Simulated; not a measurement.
# Sr2Se2Cu2Cl2, r2SCAN: a self-consistent calculation at fixed positions

Program: an electronic-structure code (development build), plane waves with its own PAW datasets. The cell is a known structure type with other elements put in, at an estimated volume. It was generated, and needn't be a real material.

## Input

Lengths are in Å, energies in eV and positions fractional. Keys for the starting density, mixing and convergence are left out.

```yaml
crystal:
  lattice:
    - [4.285717, 0.0, 0.0]
    - [0.0, 4.285717, 0.0]
    - [0.0, 0.0, 9.380695]
  atoms:
    - { symbol: Sr, position: [0.25, 0.25, 0.1677] }
    - { symbol: Sr, position: [0.75, 0.75, 0.8323] }
    - { symbol: Se, position: [0.25, 0.25, 0.6648] }
    - { symbol: Se, position: [0.75, 0.75, 0.3352] }
    - { symbol: Cu, position: [0.25, 0.75, 0.0] }
    - { symbol: Cu, position: [0.75, 0.25, 0.0] }
    - { symbol: Cl, position: [0.25, 0.75, 0.5] }
    - { symbol: Cl, position: [0.75, 0.25, 0.5] }
kpoints:
  mp_grid: { grid: [4, 4, 2], shift: [0.5, 0.5, 0.0] }
magnetization:
  spin_polarized: false
scf:
  occupations: { method: gaussian, width: 0.0953 }
  lower_state_search: "off"
hamiltonian:
  pseudopotentials: { kind: paw }
  xc: r2scan
basis:
  ecutwfc: 500
```

## Result

- Free energy: -33492.4823 eV per cell, -4186.5603 eV per atom (its zero depends on the PAW datasets)
- Energy extrapolated to zero smearing: -33492.4496 eV per cell
- Valence electrons: 104
- k-points at the start of the run: 6
- Spin: not polarised

Electrons near each atom are the smooth valence density's integral over a sphere (radii in Å: Sr 1.40, Se 1.40, Cu 1.40, Cl 1.28). The spheres may overlap, only waves up to 11 Å⁻¹ are summed, and the values aren't ionic charges.

| Atom | Electrons |
|---|---|
| Sr 1 | 8.18 |
| Sr 2 | 8.18 |
| Se 3 | 14.86 |
| Se 4 | 14.86 |
| Cu 5 | 18.53 |
| Cu 6 | 18.53 |
| Cl 7 | 6.22 |
| Cl 8 | 6.22 |

Long-wave Fourier components of the smooth valence density, as its integral over the cell times exp(-iG·r), in electrons:

| h k l | d, Å | Re | Im |
|---|---|---|---|
| 0 0 1 | 9.381 | 17.1 | 0.00 |
| 0 0 2 | 4.690 | 24.5 | 0.00 |
| 0 1 1 | 3.898 | 11.2 | 0.00 |
| 0 1 -1 | 3.898 | -11.2 | 0.00 |
| 1 0 1 | 3.898 | 11.2 | 0.00 |
| 1 0 -1 | 3.898 | -11.2 | 0.00 |
| 0 1 2 | 3.164 | -28.0 | 0.00 |
| 0 1 -2 | 3.164 | 28.0 | 0.00 |
| 1 0 2 | 3.164 | -28.0 | 0.00 |
| 1 0 -2 | 3.164 | 28.0 | 0.00 |
| 0 0 3 | 3.127 | 34.8 | 0.00 |
| 1 1 0 | 3.030 | 5.24 | 0.00 |
| 1 -1 0 | 3.030 | -5.24 | 0.00 |
| 1 1 1 | 2.884 | 28.4 | 0.00 |

This state isn't known to be the ground state.
